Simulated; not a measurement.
# Sn, r2SCAN: a self-consistent calculation at fixed positions

Program: an electronic-structure code (development build), plane waves with its own PAW datasets. The system is an isolated atom, molecule or cluster in a periodic box.

## Input

Lengths are in Å, energies in eV and positions fractional. Keys for the starting density, mixing and convergence are left out.

```yaml
crystal:
  lattice:
    - [9.015529, 0.0, 0.0]
    - [0.0, 11.454437, 0.0]
    - [0.0, 0.0, 8.781246]
  atoms:
    - { symbol: Sn, position: [0.756762, 0.006161, 0.155367] }
kpoints:
  mp_grid: { grid: [1, 1, 1], shift: [0.0, 0.0, 0.0] }
magnetization:
  spin_polarized: false
scf:
  occupations: { method: fermi_dirac }
  lower_state_search: "off"
hamiltonian:
  pseudopotentials: { kind: paw }
  xc: r2scan
basis:
  ecutwfc: 500
```

## Result

- Free energy: -6034.6748 eV per cell, -6034.6748 eV per atom (its zero depends on the PAW datasets)
- Energy extrapolated to zero smearing: -6034.4839 eV per cell
- Valence electrons: 14
- k-points at the start of the run: 1
- Spin: not polarised

Electrons near each atom are the smooth valence density's integral over a sphere (radii in Å: Sn 1.40). The spheres may overlap, only waves up to 11 Å⁻¹ are summed, and the values aren't ionic charges.

| Atom | Electrons |
|---|---|
| Sn 1 | 11.95 |

Long-wave Fourier components of the smooth valence density, as its integral over the cell times exp(-iG·r), in electrons:

| h k l | d, Å | Re | Im |
|---|---|---|---|
| 0 1 0 | 11.454 | 13.3 | -0.52 |
| 1 0 0 | 9.015 | 0.55 | 12.9 |
| 0 0 1 | 8.781 | 7.22 | -10.7 |
| 1 1 0 | 7.084 | 1.00 | 12.3 |
| 1 -1 0 | 7.084 | 0.05 | 12.3 |
| 0 1 1 | 6.969 | 6.49 | -10.4 |
| 0 1 -1 | 6.969 | 7.28 | 9.92 |
| 1 0 1 | 6.290 | 10.2 | 6.29 |
| 1 0 -1 | 6.290 | -9.63 | 7.13 |
| 0 2 0 | 5.727 | 11.6 | -0.90 |
| 1 1 1 | 5.514 | 10.0 | 5.64 |
| 1 1 -1 | 5.514 | -8.96 | 7.19 |
| 1 -1 1 | 5.514 | 9.54 | 6.40 |
| 1 -1 -1 | 5.514 | -9.49 | 6.47 |

This state isn't known to be the ground state.
